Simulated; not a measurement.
# O2S2La2Pd2, PBE with spin-orbit coupling: a self-consistent calculation at fixed positions

Program: an electronic-structure code (development build), plane waves with its own PAW datasets. The cell is a known structure type with other elements put in, at an estimated volume. It was generated, and needn't be a real material.

## Input

Lengths are in Å, energies in eV and positions fractional. Keys for the starting density, mixing and convergence are left out.

```yaml
crystal:
  lattice:
    - [4.071789, 0.0, 0.0]
    - [0.0, 4.071789, 0.0]
    - [0.0, 0.0, 8.678431]
  atoms:
    - { symbol: O, position: [0.25, 0.75, 0.0] }
    - { symbol: O, position: [0.75, 0.25, 0.0] }
    - { symbol: S, position: [0.25, 0.25, 0.661] }
    - { symbol: S, position: [0.75, 0.75, 0.339] }
    - { symbol: La, position: [0.25, 0.25, 0.1478] }
    - { symbol: La, position: [0.75, 0.75, 0.8522] }
    - { symbol: Pd, position: [0.25, 0.75, 0.5], spin: 1, spin_axis: [0.0, 0.0, 1.0] }
    - { symbol: Pd, position: [0.75, 0.25, 0.5], spin: 1, spin_axis: [0.0, 0.0, 1.0] }
kpoints:
  mp_grid: { grid: [5, 5, 2], shift: [0.5, 0.5, 0.0] }
magnetization:
  noncollinear: true
  spin_orbit: true
scf:
  occupations: { method: fermi_dirac, width: 0.0179 }
hamiltonian:
  pseudopotentials: { kind: paw_fr }
  xc: pbe
basis:
  ecutwfc: 420
```

## Result

- Free energy: -29410.1650 eV per cell, -3676.2706 eV per atom (its zero depends on the PAW datasets)
- Energy extrapolated to zero smearing: -29410.1611 eV per cell
- Valence electrons: 82
- k-points at the start of the run: 12
- Spin: spinor wavefunctions
- Total spin moment of the cell: about (0.0, 0.0, 0.4) μB

Electrons near each atom are the smooth valence density's integral over a sphere (radii in Å: O 0.95, S 1.32, La 1.40, Pd 1.40). The spheres may overlap, only waves up to 11 Å⁻¹ are summed, and the values aren't ionic charges. The spin moments are the program's own, under a smooth weight round each atom that overlaps its neighbours', so an atom can show some of a neighbour's spin and they needn't add up to the total.

| Atom | Electrons | Spin moment (x, y, z), μB |
|---|---|---|
| O 1 | 5.69 | 0.00, 0.00, 0.01 |
| O 2 | 5.69 | 0.00, 0.00, 0.01 |
| S 3 | 5.43 | 0.00, 0.00, 0.06 |
| S 4 | 5.43 | 0.00, 0.00, 0.06 |
| La 5 | 8.23 | 0.00, 0.00, 0.00 |
| La 6 | 8.23 | 0.00, 0.00, 0.00 |
| Pd 7 | 17.40 | 0.00, 0.00, 0.11 |
| Pd 8 | 17.40 | 0.00, 0.00, 0.11 |

Long-wave Fourier components of the smooth valence density, as its integral over the cell times exp(-iG·r), in electrons:

| h k l | d, Å | Re | Im |
|---|---|---|---|
| 0 0 1 | 8.678 | -16.6 | 0.00 |
| 0 0 2 | 4.339 | 32.4 | 0.00 |
| 0 1 1 | 3.686 | -2.75 | 0.00 |
| 0 1 -1 | 3.686 | 2.75 | 0.00 |
| 1 0 1 | 3.686 | -2.75 | 0.00 |
| 1 0 -1 | 3.686 | 2.75 | 0.00 |
| 0 1 2 | 2.969 | -12.2 | 0.00 |
| 0 1 -2 | 2.969 | 12.2 | 0.00 |
| 1 0 2 | 2.969 | -12.2 | 0.00 |
| 1 0 -2 | 2.969 | 12.2 | 0.00 |
| 0 0 3 | 2.893 | -16.0 | 0.00 |
| 1 1 0 | 2.879 | 19.0 | 0.00 |
| 1 -1 0 | 2.879 | -19.0 | 0.00 |
| 1 1 1 | 2.733 | -14.8 | 0.00 |

This state isn't known to be the ground state.
